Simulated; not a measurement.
# PdHf, a composed functional: a self-consistent calculation at fixed positions

Program: an electronic-structure code (development build), plane waves with its own PAW datasets. The cell is a known structure type with other elements put in, at an estimated volume. It was generated, and needn't be a real material.

## Input

Lengths are in Å, energies in eV and positions fractional. Keys for the starting density, mixing and convergence are left out.

```yaml
crystal:
  lattice:
    - [3.29273372, 0.0, 0.0]
    - [0.0, 3.29273372, 0.0]
    - [0.0, 0.0, 3.29273372]
  atoms:
    - { symbol: Pd, position: [0.5, 0.5, 0.5] }
    - { symbol: Hf, position: [0.0, 0.0, 0.0] }
kpoints:
  mp_grid: { grid: [6, 6, 6], shift: [0.5, 0.5, 0.5] }
magnetization:
  spin_polarized: false
scf:
  occupations: { method: fermi_dirac }
  lower_state_search: "off"
hamiltonian:
  pseudopotentials: { kind: paw }
  xc:
    exchange: { pbe: { weight: 1.0, kappa: 1.093, mu: 0.154 } }
    correlation: pbe
basis:
  ecutwfc: 420
```

## Result

- Free energy: -22557.7045 eV per cell, -11278.8523 eV per atom (its zero depends on the PAW datasets)
- Energy extrapolated to zero smearing: -22557.6840 eV per cell
- Valence electrons: 44
- k-points at the start of the run: 10
- Spin: not polarised

Electrons near each atom are the smooth valence density's integral over a sphere (radii in Å: Pd 1.40, Hf 1.40). The spheres may overlap, only waves up to 11 Å⁻¹ are summed, and the values aren't ionic charges.

| Atom | Electrons |
|---|---|
| Pd 1 | 17.48 |
| Hf 2 | 23.97 |

Long-wave Fourier components of the smooth valence density, as its integral over the cell times exp(-iG·r), in electrons:

| h k l | d, Å | Re | Im |
|---|---|---|---|
| 0 0 1 | 3.293 | 5.89 | 0.00 |
| 0 1 0 | 3.293 | 5.89 | 0.00 |
| 1 0 0 | 3.293 | 5.89 | 0.00 |
| 0 1 1 | 2.328 | 23.2 | 0.00 |
| 0 1 -1 | 2.328 | 23.2 | 0.00 |
| 1 0 1 | 2.328 | 23.2 | 0.00 |
| 1 0 -1 | 2.328 | 23.2 | 0.00 |
| 1 1 0 | 2.328 | 23.2 | 0.00 |
| 1 -1 0 | 2.328 | 23.2 | 0.00 |
| 1 1 1 | 1.901 | 4.72 | 0.00 |
| 1 1 -1 | 1.901 | 4.72 | 0.00 |
| 1 -1 1 | 1.901 | 4.72 | 0.00 |
| 1 -1 -1 | 1.901 | 4.72 | 0.00 |
| 0 0 2 | 1.646 | 14.4 | 0.00 |

This state isn't known to be the ground state.
